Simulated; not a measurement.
# GdO2Rb, PBE +U with spin-orbit coupling: a self-consistent calculation at fixed positions

Program: an electronic-structure code (development build), plane waves with its own PAW datasets. The cell is strained, with displaced atoms. It was generated, and needn't be a real material.

## Input

Lengths are in Å, energies in eV and positions fractional. Keys for the starting density, mixing and convergence are left out.

```yaml
crystal:
  lattice:
    - [3.537599, 0.007239, 0.006401]
    - [-1.76253, 3.102056, -0.010948]
    - [-1.754934, 1.015149, 6.562292]
  atoms:
    - { symbol: Gd, position: [0.461093, 0.493438, 0.491439], spin: 7, spin_axis: [-0.49832, 0.04061, 0.86604] }
    - { symbol: O, position: [0.213196, 0.747787, 0.675386] }
    - { symbol: O, position: [0.736035, 0.198322, 0.344263] }
    - { symbol: Rb, position: [0.981468, 0.001639, 0.010591] }
kpoints:
  mp_grid: { grid: [6, 6, 3], shift: [0.0, 0.5, 0.0] }
magnetization:
  noncollinear: true
  spin_orbit: true
scf:
  occupations: { method: fermi_dirac, width: 0.043 }
hamiltonian:
  pseudopotentials: { kind: paw_fr }
  xc: pbe
  hubbard:
    projectors: all-electron-ortho-atomic
    sites: [{ species: Gd, l: f, u_eff: 4.94 }]
basis:
  ecutwfc: 420
```

## Result

- Free energy: -13750.1745 eV per cell, -3437.5436 eV per atom (its zero depends on the PAW datasets)
- Energy extrapolated to zero smearing: -13750.1745 eV per cell
- Valence electrons: 39
- k-points at the start of the run: 108
- Spin: spinor wavefunctions
- Total spin moment of the cell: about (-6.5, 2.5, 0.0) μB

Electrons near each atom are the smooth valence density's integral over a sphere (radii in Å: Gd 1.40, O 0.95, Rb 1.40). The spheres may overlap, only waves up to 11 Å⁻¹ are summed, and the values aren't ionic charges. The spin moments are the program's own, under a smooth weight round each atom that overlaps its neighbours', so an atom can show some of a neighbour's spin and they needn't add up to the total.

| Atom | Electrons | Spin moment (x, y, z), μB |
|---|---|---|
| Gd 1 | 15.87 | -6.18, 2.43, 0.03 |
| O 2 | 5.63 | -0.09, 0.04, 0.00 |
| O 3 | 5.70 | -0.16, 0.06, 0.00 |
| Rb 4 | 7.50 | 0.00, 0.00, 0.00 |

Eigenvalues of the Hubbard occupation matrices (spin and orbital together):

- Gd 1 4f: 0.00 0.00 0.01 0.01 0.01 0.01 0.02 1.00 1.00 1.00 1.00 1.00 1.00 1.00

Long-wave Fourier components of the smooth valence density, as its integral over the cell times exp(-iG·r), in electrons:

| h k l | d, Å | Re | Im |
|---|---|---|---|
| 0 0 1 | 6.568 | -14.1 | -0.91 |
| 0 0 2 | 3.284 | 11.0 | 1.19 |
| 0 1 0 | 3.070 | -4.87 | -0.24 |
| 1 0 0 | 3.043 | -5.34 | -1.94 |
| 1 -1 -1 | 3.029 | -3.45 | -0.61 |
| 0 1 1 | 2.958 | 5.91 | -0.25 |
| 1 0 -1 | 2.939 | 6.12 | 0.90 |
| 1 -1 0 | 2.934 | 5.22 | 2.66 |
| 0 1 -1 | 2.633 | 19.0 | 1.57 |
| 1 0 1 | 2.612 | 19.0 | 3.54 |
| 1 -1 -2 | 2.598 | 17.9 | 2.37 |
| 0 1 2 | 2.433 | 0.54 | -1.42 |
| 1 -1 1 | 2.428 | -0.03 | -2.36 |
| 1 0 -2 | 2.426 | 0.58 | 1.36 |

This state isn't known to be the ground state.
